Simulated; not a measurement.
# Mg3Dy, r2SCAN +U: a self-consistent calculation at fixed positions

Program: an electronic-structure code (development build), plane waves with its own PAW datasets. The cell is strained, with displaced atoms. It was generated, and needn't be a real material.

## Input

Lengths are in Å, energies in eV and positions fractional. Keys for the starting density, mixing and convergence are left out.

```yaml
crystal:
  lattice:
    - [0.0332, 3.429926, 3.562821]
    - [3.611404, -0.052299, 3.648319]
    - [3.616505, 3.520525, -0.057399]
  atoms:
    - { symbol: Mg, position: [0.455856, 0.505814, 0.49293] }
    - { symbol: Mg, position: [0.273996, 0.321093, 0.238083] }
    - { symbol: Mg, position: [0.738074, 0.698592, 0.809244] }
    - { symbol: Dy, position: [0.967358, 0.04187, 0.043416] }
kpoints:
  mp_grid: { grid: [5, 4, 4], shift: [0.0, 0.5, 0.0] }
magnetization:
  spin_polarized: true
scf:
  occupations: { method: fermi_dirac }
hamiltonian:
  pseudopotentials: { kind: paw }
  xc: r2scan
  hubbard:
    projectors: atomic
    sites: [{ species: Dy, l: f, u: 4.9, j: 0.88 }]
basis:
  ecutwfc: 500
```

## Result

- Free energy: -16397.0946 eV per cell, -4099.2736 eV per atom (its zero depends on the PAW datasets)
- Energy extrapolated to zero smearing: -16397.0577 eV per cell
- Valence electrons: 50
- k-points at the start of the run: 40
- Spin: collinear
- Total spin moment of the cell: about 4.3 μB

Electrons near each atom are the smooth valence density's integral over a sphere (radii in Å: Mg 1.40, Dy 1.40). The spheres may overlap, only waves up to 11 Å⁻¹ are summed, and the values aren't ionic charges. The spin moments are the program's own, from other spheres that don't overlap.

| Atom | Electrons | Spin moment, μB |
|---|---|---|
| Mg 1 | 9.00 | 0.00 |
| Mg 2 | 9.06 | 0.01 |
| Mg 3 | 9.03 | 0.01 |
| Dy 4 | 18.05 | 4.12 |

Eigenvalues of the Hubbard occupation matrices (spin up; spin down):

- Dy 4 4f: 0.99 0.99 0.99 1.00 1.00 1.00 1.00; 0.00 0.00 0.00 0.00 0.93 0.97 0.98

Long-wave Fourier components of the smooth valence density, as its integral over the cell times exp(-iG·r), in electrons:

| h k l | d, Å | Re | Im |
|---|---|---|---|
| 0 0 1 | 4.189 | 10.2 | -5.05 |
| 0 1 0 | 4.180 | 0.59 | -3.34 |
| 1 1 1 | 4.099 | 10.9 | -8.33 |
| 1 0 0 | 4.048 | 5.25 | 0.95 |
| 1 1 0 | 3.632 | 8.33 | 2.36 |
| 0 1 1 | 3.597 | 5.11 | -4.04 |
| 1 0 1 | 3.499 | 6.38 | 4.27 |
| 0 1 -1 | 2.572 | 28.6 | 0.48 |
| 1 2 1 | 2.566 | 25.6 | -7.84 |
| 1 0 -1 | 2.546 | 28.5 | 8.02 |
| 1 1 2 | 2.522 | 27.2 | -9.25 |
| 1 -1 0 | 2.494 | 28.4 | 7.26 |
| 2 1 1 | 2.471 | 27.7 | -1.29 |
| 1 2 0 | 2.208 | 12.7 | -5.87 |

This state isn't known to be the ground state. An open f shell has many self-consistent states, and a run often ends in a higher one.
